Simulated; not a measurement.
# Al2W2O8, a composed functional: a self-consistent calculation at fixed positions

Program: an electronic-structure code (development build), plane waves with its own PAW datasets. The cell is strained, with displaced atoms. It was generated, and needn't be a real material.

## Input

Lengths are in Å, energies in eV and positions fractional. Keys for the starting density, mixing and convergence are left out.

```yaml
crystal:
  lattice:
    - [4.546824, 2.887337, 0.025184]
    - [4.502151, -2.816322, 0.051468]
    - [0.142699, 0.022325, -4.504597]
  atoms:
    - { symbol: Al, position: [0.249382, 0.269965, 0.497352] }
    - { symbol: Al, position: [0.752719, 0.734688, 0.492894] }
    - { symbol: W, position: [0.778228, 0.22352, 0.988307] }
    - { symbol: W, position: [0.228035, 0.779652, 0.001345] }
    - { symbol: O, position: [0.395683, 0.905843, 0.675479] }
    - { symbol: O, position: [0.11333, 0.597406, 0.297878] }
    - { symbol: O, position: [0.586464, 0.116277, 0.27245] }
    - { symbol: O, position: [0.884429, 0.383037, 0.700599] }
    - { symbol: O, position: [0.11948, 0.126895, 0.206234] }
    - { symbol: O, position: [0.883518, 0.866382, 0.787383] }
    - { symbol: O, position: [0.407281, 0.398406, 0.808347] }
    - { symbol: O, position: [0.574931, 0.586086, 0.200205] }
kpoints:
  mp_grid: { grid: [4, 4, 4], shift: [0.5, 0.5, 0.5] }
magnetization:
  spin_polarized: false
scf:
  occupations: { method: fermi_dirac, width: 0.0222 }
  lower_state_search: "off"
hamiltonian:
  pseudopotentials: { kind: paw }
  xc: { exchange: pbe, correlation: pbe }
basis:
  ecutwfc: 420
```

## Result

- Free energy: -26392.1871 eV per cell, -2199.3489 eV per atom (its zero depends on the PAW datasets)
- Energy extrapolated to zero smearing: -26392.1871 eV per cell
- Valence electrons: 82
- k-points at the start of the run: 32
- Spin: not polarised

Electrons near each atom are the smooth valence density's integral over a sphere (radii in Å: Al 1.40, W 1.40, O 0.95). The spheres may overlap, only waves up to 11 Å⁻¹ are summed, and the values aren't ionic charges.

| Atom | Electrons |
|---|---|
| Al 1 | 3.96 |
| Al 2 | 3.52 |
| W 3 | 13.94 |
| W 4 | 13.50 |
| O 5 | 5.84 |
| O 6 | 5.91 |
| O 7 | 5.86 |
| O 8 | 5.96 |
| O 9 | 5.90 |
| O 10 | 5.89 |
| O 11 | 5.84 |
| O 12 | 5.85 |

Long-wave Fourier components of the smooth valence density, as its integral over the cell times exp(-iG·r), in electrons:

| h k l | d, Å | Re | Im |
|---|---|---|---|
| 1 0 0 | 4.858 | 1.07 | -1.15 |
| 0 1 0 | 4.791 | 1.85 | -1.45 |
| 1 1 0 | 4.523 | 17.1 | -0.07 |
| 0 0 1 | 4.505 | 17.3 | -0.01 |
| 1 0 1 | 3.338 | -1.53 | 1.59 |
| 0 1 1 | 3.289 | 0.97 | -0.31 |
| 0 1 -1 | 3.275 | 2.89 | -1.66 |
| 1 0 -1 | 3.270 | 4.96 | -0.61 |
| 1 1 1 | 3.229 | 19.5 | 1.35 |
| 1 1 -1 | 3.156 | 18.6 | 0.92 |
| 1 -1 0 | 2.852 | -12.0 | -0.68 |
| 2 1 0 | 2.683 | -1.14 | 0.27 |
| 1 2 0 | 2.649 | -3.32 | -0.92 |
| 2 0 0 | 2.429 | -2.34 | 1.16 |

This state isn't known to be the ground state.
